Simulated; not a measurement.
# H2Co2Zr2, PBE: a self-consistent calculation at fixed positions

Program: an electronic-structure code (development build), plane waves with its own PAW datasets. The cell is a known structure type with other elements put in, then strained and with its atoms displaced. It was generated, and needn't be a real material.

## Input

Lengths are in Å, energies in eV and positions fractional. Keys for the starting density, mixing and convergence are left out.

```yaml
crystal:
  lattice:
    - [3.482343, -0.008102, 0.015904]
    - [1.753579, -5.284928, -0.068287]
    - [-0.019192, -0.060072, -4.092554]
  atoms:
    - { symbol: H, position: [0.227303, 0.577188, 0.747958] }
    - { symbol: H, position: [0.778256, 0.420224, 0.256025] }
    - { symbol: Co, position: [0.572535, 0.868477, 0.750577] }
    - { symbol: Co, position: [0.439349, 0.139383, 0.250893] }
    - { symbol: Zr, position: [0.861444, 0.269723, 0.757436] }
    - { symbol: Zr, position: [0.157896, 0.71325, 0.264077] }
kpoints:
  mp_grid: { grid: [5, 4, 5], shift: [0.0, 0.0, 0.0] }
magnetization:
  spin_polarized: false
scf:
  occupations: { method: fermi_dirac }
  lower_state_search: "off"
hamiltonian:
  pseudopotentials: { kind: paw }
  xc: pbe
basis:
  ecutwfc: 420
```

## Result

- Free energy: -18653.3209 eV per cell, -3108.8868 eV per atom (its zero depends on the PAW datasets)
- Energy extrapolated to zero smearing: -18653.2410 eV per cell
- Valence electrons: 60
- k-points at the start of the run: 51
- Spin: not polarised

Electrons near each atom are the smooth valence density's integral over a sphere (radii in Å: H 0.66, Co 1.39, Zr 1.40). The spheres may overlap, only waves up to 11 Å⁻¹ are summed, and the values aren't ionic charges.

| Atom | Electrons |
|---|---|
| H 1 | 0.65 |
| H 2 | 0.64 |
| Co 3 | 16.75 |
| Co 4 | 16.76 |
| Zr 5 | 10.01 |
| Zr 6 | 9.96 |

Long-wave Fourier components of the smooth valence density, as its integral over the cell times exp(-iG·r), in electrons:

| h k l | d, Å | Re | Im |
|---|---|---|---|
| 0 1 0 | 5.279 | 15.4 | -0.69 |
| 0 0 1 | 4.091 | -0.41 | 0.03 |
| 1 1 0 | 3.312 | -14.6 | 1.43 |
| 1 0 0 | 3.302 | -16.2 | 0.42 |
| 0 1 1 | 3.280 | -7.55 | 0.39 |
| 0 1 -1 | 3.189 | 7.91 | -1.90 |
| 0 2 0 | 2.640 | -11.7 | -0.85 |
| 1 0 -1 | 2.592 | 15.9 | -0.25 |
| 1 1 1 | 2.574 | 15.4 | -1.13 |
| 1 1 -1 | 2.574 | -15.7 | 0.12 |
| 1 0 1 | 2.547 | -15.8 | 1.35 |
| 1 2 0 | 2.481 | -14.8 | 0.20 |
| 1 -1 0 | 2.469 | -15.4 | 1.03 |
| 0 2 1 | 2.248 | -22.5 | 1.03 |

This state isn't known to be the ground state.
